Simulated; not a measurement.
# ZnN2Br2, PBE: a self-consistent calculation at fixed positions

Program: an electronic-structure code (development build), plane waves with its own PAW datasets. The cell is a slab in vacuum. It was generated, and needn't be a real material.

## Input

Lengths are in Å, energies in eV and positions fractional. Keys for the starting density, mixing and convergence are left out.

```yaml
crystal:
  lattice:
    - [5.944883, 0.0, 0.0]
    - [0.035312, 4.070257, 0.0]
    - [0.0, 0.0, 16.144339]
  atoms:
    - { symbol: Zn, position: [0.988962, 0.995167, 0.17525] }
    - { symbol: "N", position: [0.227239, 0.975221, 0.100333] }
    - { symbol: "N", position: [0.731229, 0.030319, 0.294174] }
    - { symbol: Br, position: [0.244397, 0.534647, 0.270843] }
    - { symbol: Br, position: [0.799975, 0.506111, 0.09929] }
kpoints:
  mp_grid: { grid: [3, 5, 1], shift: [0.5, 0.0, 0.0] }
magnetization:
  spin_polarized: false
scf:
  occupations: { method: fermi_dirac }
  lower_state_search: "off"
hamiltonian:
  pseudopotentials: { kind: paw }
  xc: pbe
basis:
  ecutwfc: 420
```

## Result

- Free energy: -9641.8136 eV per cell, -1928.3627 eV per atom (its zero depends on the PAW datasets)
- Energy extrapolated to zero smearing: -9641.5542 eV per cell
- Valence electrons: 36
- k-points at the start of the run: 8
- Spin: not polarised

Electrons near each atom are the smooth valence density's integral over a sphere (radii in Å: Zn 1.40, N 1.02, Br 1.40). The spheres may overlap, only waves up to 11 Å⁻¹ are summed, and the values aren't ionic charges.

| Atom | Electrons |
|---|---|
| Zn 1 | 11.32 |
| N 2 | 4.25 |
| N 3 | 4.05 |
| Br 4 | 5.79 |
| Br 5 | 5.92 |

Long-wave Fourier components of the smooth valence density, as its integral over the cell times exp(-iG·r), in electrons:

| h k l | d, Å | Re | Im |
|---|---|---|---|
| 0 0 1 | 16.144 | 12.6 | -28.8 |
| 0 0 2 | 8.072 | -13.1 | -15.2 |
| 1 0 0 | 5.945 | 12.6 | 0.42 |
| 1 0 1 | 5.579 | 6.60 | -9.90 |
| 1 0 -1 | 5.579 | 6.76 | 10.7 |
| 0 0 3 | 5.381 | -7.95 | 0.27 |
| 1 0 2 | 4.787 | -4.96 | -9.35 |
| 1 0 -2 | 4.787 | -5.07 | 11.3 |
| 0 1 0 | 4.070 | 8.78 | 1.28 |
| 0 0 4 | 4.036 | -4.07 | -1.22 |
| 1 0 3 | 3.990 | -8.88 | 0.20 |
| 1 0 -3 | 3.990 | -11.5 | 0.98 |
| 0 1 1 | 3.947 | 4.38 | -6.99 |
| 0 1 -1 | 3.947 | 2.57 | 8.68 |

This state isn't known to be the ground state.
